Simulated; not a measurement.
# O8Mo2Cu2, r2SCAN: a self-consistent calculation at fixed positions

Program: an electronic-structure code (development build), plane waves with its own PAW datasets. The cell matches entry 1535336 of the Crystallography Open Database, at 1.011 times its volume per atom.

## Input

Lengths are in Å, energies in eV and positions fractional. Keys for the starting density, mixing and convergence are left out.

```yaml
crystal:
  lattice:
    - [4.75343501, 0.0, 0.0]
    - [-0.21779134, 4.88445905, 0.0]
    - [-0.92216599, 0.06508049, 5.8114722]
  atoms:
    - { symbol: O, position: [0.7872, 0.5738, 0.3783] }
    - { symbol: O, position: [0.2128, 0.4262, 0.6217] }
    - { symbol: Mo, position: [0.03598, 0.25649, 0.32487] }
    - { symbol: Mo, position: [0.96402, 0.74351, 0.67513] }
    - { symbol: O, position: [0.2202, 0.953, 0.4055] }
    - { symbol: O, position: [0.7798, 0.047, 0.5945] }
    - { symbol: Cu, position: [0.48962, 0.24404, 0.84441] }
    - { symbol: Cu, position: [0.51038, 0.75596, 0.15559] }
    - { symbol: O, position: [0.2496, 0.4282, 0.1465] }
    - { symbol: O, position: [0.7504, 0.5718, 0.8535] }
    - { symbol: O, position: [0.7348, 0.1009, 0.1212] }
    - { symbol: O, position: [0.2652, 0.8991, 0.8788] }
kpoints:
  mp_grid: { grid: [4, 4, 3], shift: [0.0, 0.0, 0.0] }
magnetization:
  spin_polarized: false
scf:
  occupations: { method: fermi_dirac, width: 0.0178 }
  lower_state_search: "off"
hamiltonian:
  pseudopotentials: { kind: paw }
  xc: r2scan
basis:
  ecutwfc: 500
```

## Result

- Free energy: -27744.7144 eV per cell, -2312.0595 eV per atom (its zero depends on the PAW datasets)
- Energy extrapolated to zero smearing: -27744.7115 eV per cell
- Valence electrons: 114
- k-points at the start of the run: 26
- Spin: not polarised

Electrons near each atom are the smooth valence density's integral over a sphere (radii in Å: O 0.95, Mo 1.40, Cu 1.40). The spheres may overlap, only waves up to 11 Å⁻¹ are summed, and the values aren't ionic charges.

| Atom | Electrons |
|---|---|
| O 1 | 5.77 |
| O 2 | 5.77 |
| Mo 3 | 13.93 |
| Mo 4 | 13.93 |
| O 5 | 5.75 |
| O 6 | 5.75 |
| Cu 7 | 18.83 |
| Cu 8 | 18.83 |
| O 9 | 5.77 |
| O 10 | 5.77 |
| O 11 | 5.75 |
| O 12 | 5.75 |

Long-wave Fourier components of the smooth valence density, as the integral over the cell of the density times exp(-iG·r), in electrons:

| h k l | d, Å | Re | Im |
|---|---|---|---|
| 0 0 1 | 5.811 | 6.57 | 0.00 |
| 0 1 0 | 4.884 | 0.07 | 0.00 |
| 1 0 0 | 4.691 | -9.60 | 0.00 |
| 1 0 -1 | 3.965 | -28.1 | 0.00 |
| 0 1 1 | 3.760 | 7.04 | 0.00 |
| 0 1 -1 | 3.719 | -7.21 | 0.00 |
| 1 -1 0 | 3.457 | 2.95 | 0.00 |
| 1 0 1 | 3.400 | -29.5 | 0.00 |
| 1 1 0 | 3.314 | -8.41 | 0.00 |
| 1 -1 -1 | 3.146 | -41.5 | 0.00 |
| 1 1 -1 | 3.015 | 36.0 | 0.00 |
| 0 0 2 | 2.906 | -17.5 | 0.00 |
| 1 -1 1 | 2.822 | 32.2 | 0.00 |
| 1 1 1 | 2.759 | -30.6 | 0.00 |

This state isn't known to be the ground state.
